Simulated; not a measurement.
# Mn2C2O6, r2SCAN +U: a self-consistent calculation at fixed positions

Program: an electronic-structure code (development build), plane waves with its own PAW datasets. The cell matches entry 2101387 of the Crystallography Open Database, at 1.029 times its volume per atom.

## Input

Lengths are in Å, energies in eV and positions fractional. Keys for the starting density, mixing and convergence are left out.

```yaml
crystal:
  lattice:
    - [2.40927286, 1.39099795, 5.26375391]
    - [-2.40927286, 1.39099795, 5.26375391]
    - [0.0, -2.78198581, 5.26375391]
  atoms:
    - { symbol: Mn, position: [0.0, 0.0, 0.0], spin: 4.5 }
    - { symbol: Mn, position: [0.5, 0.5, 0.5], spin: -4.5 }
    - { symbol: C, position: [0.25, 0.25, 0.25], spin: 0.0 }
    - { symbol: C, position: [0.75, 0.75, 0.75], spin: 0.0 }
    - { symbol: O, position: [0.5195, 0.9805, 0.25], spin: 0.0 }
    - { symbol: O, position: [0.25, 0.5195, 0.9805], spin: 0.0 }
    - { symbol: O, position: [0.9805, 0.25, 0.5195], spin: 0.0 }
    - { symbol: O, position: [0.4805, 0.0195, 0.75], spin: 0.0 }
    - { symbol: O, position: [0.75, 0.4805, 0.0195], spin: 0.0 }
    - { symbol: O, position: [0.0195, 0.75, 0.4805], spin: 0.0 }
kpoints:
  mp_grid: { grid: [5, 5, 5], shift: [0.5, 0.5, 0.5] }
magnetization:
  spin_polarized: true
scf:
  occupations: { method: fermi_dirac, width: 0.0289 }
hamiltonian:
  pseudopotentials: { kind: paw }
  xc: r2scan
  hubbard:
    projectors: all-electron-ortho-atomic
    sites: [{ species: Mn, l: d, u_eff: 6.08 }]
basis:
  ecutwfc: 500
```

## Result

- Free energy: -11723.3509 eV per cell, -1172.3351 eV per atom (its zero depends on the PAW datasets)
- Energy extrapolated to zero smearing: -11723.3509 eV per cell
- Valence electrons: 74
- k-points at the start of the run: 23
- Spin: collinear
- Total spin moment of the cell: about 0.0 μB

Electrons near each atom are the smooth valence density's integral over a sphere (radii in Å: Mn 1.40, C 1.06, O 0.95). The spheres may overlap, only waves up to 11 Å⁻¹ are summed, and the values aren't ionic charges. The spin moments are the program's own, from other spheres that don't overlap.

| Atom | Electrons | Spin moment, μB |
|---|---|---|
| Mn 1 | 13.90 | 4.38 |
| Mn 2 | 13.90 | -4.38 |
| C 3 | 5.80 | 0.00 |
| C 4 | 5.80 | 0.00 |
| O 5 | 5.99 | 0.00 |
| O 6 | 5.99 | 0.00 |
| O 7 | 5.99 | 0.00 |
| O 8 | 5.99 | 0.00 |
| O 9 | 5.99 | 0.00 |
| O 10 | 5.99 | 0.00 |

Long-wave Fourier components of the smooth valence density, as its integral over the cell times exp(-iG·r), in electrons:

| h k l | d, Å | Re | Im |
|---|---|---|---|
| 1 1 0 | 3.689 | 10.4 | 0.00 |
| 0 1 1 | 3.689 | 10.4 | 0.00 |
| 1 0 1 | 3.689 | 10.4 | 0.00 |
| 1 1 2 | 2.868 | 30.3 | 0.00 |
| 1 2 1 | 2.868 | 30.3 | 0.00 |
| 2 1 1 | 2.868 | 30.3 | 0.00 |
| 2 2 2 | 2.632 | -9.01 | 0.00 |
| 0 1 -1 | 2.409 | 11.6 | 0.00 |
| 1 0 -1 | 2.409 | 11.6 | 0.00 |
| 1 -1 0 | 2.409 | 11.6 | 0.00 |
| 0 1 2 | 2.191 | -15.3 | 0.00 |
| 1 0 2 | 2.191 | 15.3 | 0.00 |
| 1 2 0 | 2.191 | -15.3 | 0.00 |
| 2 1 0 | 2.191 | 15.3 | 0.00 |

This state isn't known to be the ground state.
